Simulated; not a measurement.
# Al2O2Cl2, PBE: a self-consistent calculation at fixed positions

Program: an electronic-structure code (development build), plane waves with its own PAW datasets. The cell is strained, with displaced atoms. It was generated, and needn't be a real material.

## Input

Lengths are in Å, energies in eV and positions fractional. Keys for the starting density, mixing and convergence are left out.

```yaml
crystal:
  lattice:
    - [3.623234, 0.011321, -0.001863]
    - [0.011289, 3.586954, 0.021613]
    - [-0.003948, 0.04592, 7.714442]
  atoms:
    - { symbol: Al, position: [0.009036, 0.4934, 0.054529] }
    - { symbol: Al, position: [0.504455, 0.014724, 0.933818] }
    - { symbol: O, position: [0.985836, 0.952694, 0.940683] }
    - { symbol: O, position: [0.499221, 0.471946, 0.058649] }
    - { symbol: Cl, position: [0.057531, 0.03013, 0.314064] }
    - { symbol: Cl, position: [0.525739, 0.513615, 0.693862] }
kpoints:
  mp_grid: { grid: [5, 5, 3], shift: [0.0, 0.5, 0.0] }
magnetization:
  spin_polarized: false
scf:
  occupations: { method: fermi_dirac, width: 0.0538 }
  lower_state_search: "off"
hamiltonian:
  pseudopotentials: { kind: paw }
  xc: pbe
basis:
  ecutwfc: 420
```

## Result

- Free energy: -4375.4030 eV per cell, -729.2338 eV per atom (its zero depends on the PAW datasets)
- Energy extrapolated to zero smearing: -4375.4030 eV per cell
- Valence electrons: 32
- k-points at the start of the run: 38
- Spin: not polarised

Electrons near each atom are the smooth valence density's integral over a sphere (radii in Å: Al 1.40, O 0.95, Cl 1.28). The spheres may overlap, only waves up to 11 Å⁻¹ are summed, and the values aren't ionic charges.

| Atom | Electrons |
|---|---|
| Al 1 | 3.35 |
| Al 2 | 3.26 |
| O 3 | 5.90 |
| O 4 | 5.88 |
| Cl 5 | 6.17 |
| Cl 6 | 6.19 |

Long-wave Fourier components of the smooth valence density, as its integral over the cell times exp(-iG·r), in electrons:

| h k l | d, Å | Re | Im |
|---|---|---|---|
| 0 0 1 | 7.714 | 10.0 | 0.23 |
| 0 0 2 | 3.857 | 1.88 | 0.52 |
| 1 0 0 | 3.623 | -0.24 | -0.44 |
| 0 1 0 | 3.587 | -0.20 | 0.00 |
| 1 0 -1 | 3.281 | 1.94 | 4.72 |
| 1 0 1 | 3.278 | -2.20 | -3.36 |
| 0 1 1 | 3.267 | -2.14 | -2.93 |
| 0 1 -1 | 3.237 | 1.50 | 4.12 |
| 0 1 2 | 2.642 | -0.72 | 9.98 |
| 1 0 -2 | 2.642 | -0.37 | -8.18 |
| 1 0 2 | 2.639 | 0.93 | 9.40 |
| 0 1 -2 | 2.611 | 0.89 | -8.77 |
| 0 0 3 | 2.571 | 8.59 | -0.32 |
| 1 1 0 | 2.557 | 12.4 | 0.30 |

This state isn't known to be the ground state.
